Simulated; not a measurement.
# O3TiLa, a composed functional: a self-consistent calculation at fixed positions

Program: an electronic-structure code (development build), plane waves with its own PAW datasets. The cell is strained, with displaced atoms. It was generated, and needn't be a real material.

## Input

Lengths are in Å, energies in eV and positions fractional. Keys for the starting density, mixing and convergence are left out.

```yaml
crystal:
  lattice:
    - [3.884804, -0.006269, -0.017517]
    - [-0.006269, 3.953426, -0.055834]
    - [-0.017517, -0.055834, 4.167485]
  atoms:
    - { symbol: O, position: [0.463662, 0.506115, 0.955211] }
    - { symbol: O, position: [0.017637, 0.490377, 0.454955] }
    - { symbol: O, position: [0.559729, 0.97694, 0.498598] }
    - { symbol: Ti, position: [0.488018, 0.523795, 0.426427], spin: 1.0 }
    - { symbol: La, position: [0.974444, 0.993749, 0.992985] }
kpoints:
  mp_grid: { grid: [5, 5, 4], shift: [0, 0, 0] }
magnetization:
  spin_polarized: true
scf:
  occupations: { method: fermi_dirac, width: 0.1392 }
hamiltonian:
  pseudopotentials: { kind: paw }
  xc: { preset: r2scan0, exx: 0.132 }
basis:
  ecutwfc: 500
```

## Result

- Free energy: -10482.0631 eV per cell, -2096.4126 eV per atom (its zero depends on the PAW datasets)
- Energy extrapolated to zero smearing: -10482.0441 eV per cell
- Valence electrons: 41
- k-points at the start of the run: 51
- Spin: collinear
- Total spin moment of the cell: about 1.0 μB

Electrons near each atom are the smooth valence density's integral over a sphere (radii in Å: O 0.95, Ti 1.40, La 1.40). The spheres may overlap, only waves up to 11 Å⁻¹ are summed, and the values aren't ionic charges. The spin moments are the program's own, from other spheres that don't overlap.

| Atom | Electrons | Spin moment, μB |
|---|---|---|
| O 1 | 5.74 | 0.03 |
| O 2 | 5.81 | -0.01 |
| O 3 | 5.79 | 0.00 |
| Ti 4 | 12.09 | 0.53 |
| La 5 | 8.03 | 0.05 |

Long-wave Fourier components of the smooth valence density, as the integral over the cell of the density times exp(-iG·r), in electrons:

| h k l | d, Å | Re | Im |
|---|---|---|---|
| 0 0 1 | 4.166 | -7.15 | -3.76 |
| 0 1 0 | 3.952 | -8.08 | 2.16 |
| 1 0 0 | 3.885 | -7.71 | 0.42 |
| 0 1 -1 | 2.908 | 5.22 | -4.29 |
| 1 0 -1 | 2.854 | 5.65 | -1.92 |
| 1 0 1 | 2.829 | 5.39 | -0.21 |
| 0 1 1 | 2.829 | 5.66 | 2.18 |
| 1 -1 0 | 2.775 | 6.14 | 6.02 |
| 1 1 0 | 2.766 | 5.94 | 2.21 |
| 1 1 -1 | 2.332 | 8.10 | 0.94 |
| 1 -1 1 | 2.324 | 7.90 | -2.78 |
| 1 -1 -1 | 2.296 | 6.77 | -2.01 |
| 1 1 1 | 2.278 | 7.11 | 0.03 |
| 0 0 2 | 2.083 | 13.4 | 7.68 |

This state isn't known to be the ground state. A hybrid can settle in a wrong state on a partly filled d or f shell, so these values are doubtful.
